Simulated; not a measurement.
# NiIr, PBE: a self-consistent calculation at fixed positions

Program: an electronic-structure code (development build), plane waves with its own PAW datasets. The cell is a known structure type with other elements put in, at an estimated volume. It was generated, and needn't be a real material.

## Input

Lengths are in Å, energies in eV and positions fractional. Keys for the starting density, mixing and convergence are left out.

```yaml
crystal:
  lattice:
    - [0.0, 2.210249, 2.210249]
    - [2.210249, 0.0, 2.210249]
    - [2.210249, 2.210249, 0.0]
  atoms:
    - { symbol: Ni, position: [0.0, 0.0, 0.0] }
    - { symbol: Ir, position: [0.5, 0.5, 0.5] }
kpoints:
  mp_grid: { grid: [7, 7, 7], shift: [0.0, 0.0, 0.0] }
magnetization:
  spin_polarized: false
scf:
  occupations: { method: fermi_dirac }
  lower_state_search: "off"
hamiltonian:
  pseudopotentials: { kind: paw }
  xc: pbe
basis:
  ecutwfc: 420
```

## Result

- Free energy: -17771.1069 eV per cell, -8885.5535 eV per atom (its zero depends on the PAW datasets)
- Energy extrapolated to zero smearing: -17771.0606 eV per cell
- Valence electrons: 35
- k-points at the start of the run: 20
- Spin: not polarised

Electrons near each atom are the smooth valence density's integral over a sphere (radii in Å: Ni 1.38, Ir 1.40). The spheres may overlap, only waves up to 11 Å⁻¹ are summed, and the values aren't ionic charges.

| Atom | Electrons |
|---|---|
| Ni 1 | 19.77 |
| Ir 2 | 16.81 |

Long-wave Fourier components of the smooth valence density, as its integral over the cell times exp(-iG·r), in electrons:

| h k l | d, Å | Re | Im |
|---|---|---|---|
| 0 0 1 | 2.552 | 4.15 | 0.00 |
| 0 1 0 | 2.552 | 4.15 | 0.00 |
| 1 0 0 | 2.552 | 4.15 | 0.00 |
| 1 1 1 | 2.552 | 4.15 | 0.00 |
| 0 1 1 | 2.210 | 18.1 | 0.00 |
| 1 0 1 | 2.210 | 18.1 | 0.00 |
| 1 1 0 | 2.210 | 18.1 | 0.00 |
| 0 1 -1 | 1.563 | 11.5 | 0.00 |
| 1 0 -1 | 1.563 | 11.5 | 0.00 |
| 1 1 2 | 1.563 | 11.5 | 0.00 |
| 1 2 1 | 1.563 | 11.5 | 0.00 |
| 1 -1 0 | 1.563 | 11.5 | 0.00 |
| 2 1 1 | 1.563 | 11.5 | 0.00 |
| 0 1 2 | 1.333 | 4.70 | 0.00 |

This state isn't known to be the ground state.
